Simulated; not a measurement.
# W2Cd2O8, a composed functional: a self-consistent calculation at fixed positions

Program: an electronic-structure code (development build), plane waves with its own PAW datasets. The cell is strained, with displaced atoms. It was generated, and needn't be a real material.

## Input

Lengths are in Å, energies in eV and positions fractional. Keys for the starting density, mixing and convergence are left out.

```yaml
crystal:
  lattice:
    - [4.973919, -0.065211, 0.087483]
    - [-0.075982, 5.849824, 0.028838]
    - [-0.044777, 0.026694, 4.947661]
  atoms:
    - { symbol: W, position: [0.012674, 0.166757, 0.254126] }
    - { symbol: W, position: [0.020826, 0.819905, 0.753152] }
    - { symbol: Cd, position: [0.501105, 0.311393, 0.746316] }
    - { symbol: Cd, position: [0.508876, 0.703972, 0.237715] }
    - { symbol: O, position: [0.252774, 0.373458, 0.377328] }
    - { symbol: O, position: [0.75329, 0.386619, 0.116829] }
    - { symbol: O, position: [0.752215, 0.623139, 0.613128] }
    - { symbol: O, position: [0.243303, 0.62373, 0.871074] }
    - { symbol: O, position: [0.202103, 0.088795, 0.952923] }
    - { symbol: O, position: [0.782409, 0.110376, 0.546866] }
    - { symbol: O, position: [0.785737, 0.910647, 0.027661] }
    - { symbol: O, position: [0.210181, 0.901999, 0.438079] }
kpoints:
  mp_grid: { grid: [4, 3, 4], shift: [0.5, 0.0, 0.5] }
magnetization:
  spin_polarized: false
scf:
  occupations: { method: cold, width: 0.0573 }
  lower_state_search: "off"
hamiltonian:
  pseudopotentials: { kind: paw }
  xc:
    exchange: { pbe: { weight: 1.0, kappa: 1.084, mu: 0.1585 } }
    correlation: { pbe: { weight: 1.0, beta: 0.08 } }
basis:
  ecutwfc: 420
```

## Result

- Free energy: -41487.1498 eV per cell, -3457.2625 eV per atom (its zero depends on the PAW datasets)
- Energy extrapolated to zero smearing: -41487.1498 eV per cell
- Valence electrons: 116
- k-points at the start of the run: 24
- Spin: not polarised

Electrons near each atom are the smooth valence density's integral over a sphere (radii in Å: W 1.40, Cd 1.40, O 0.95). The spheres may overlap, only waves up to 11 Å⁻¹ are summed, and the values aren't ionic charges.

| Atom | Electrons |
|---|---|
| W 1 | 13.62 |
| W 2 | 13.82 |
| Cd 3 | 18.82 |
| Cd 4 | 18.82 |
| O 5 | 5.75 |
| O 6 | 5.63 |
| O 7 | 5.69 |
| O 8 | 5.83 |
| O 9 | 5.86 |
| O 10 | 5.78 |
| O 11 | 5.82 |
| O 12 | 5.83 |

Long-wave Fourier components of the smooth valence density, as its integral over the cell times exp(-iG·r), in electrons:

| h k l | d, Å | Re | Im |
|---|---|---|---|
| 0 1 0 | 5.848 | 0.91 | 0.80 |
| 1 0 0 | 4.973 | -7.31 | -0.77 |
| 0 0 1 | 4.947 | 0.92 | 0.24 |
| 1 -1 0 | 3.838 | 21.8 | -1.47 |
| 0 1 1 | 3.797 | 7.28 | 0.29 |
| 0 1 -1 | 3.757 | -6.30 | 4.05 |
| 1 1 0 | 3.741 | 22.0 | -1.64 |
| 1 0 1 | 3.523 | 0.11 | 0.32 |
| 1 0 -1 | 3.492 | -0.59 | 0.01 |
| 1 -1 -1 | 3.033 | -35.6 | 2.87 |
| 1 -1 1 | 3.032 | 37.4 | -0.38 |
| 1 1 1 | 3.003 | -38.3 | 1.71 |
| 1 1 -1 | 2.965 | 37.8 | -3.96 |
| 0 2 0 | 2.924 | -21.7 | 1.15 |

This state isn't known to be the ground state.
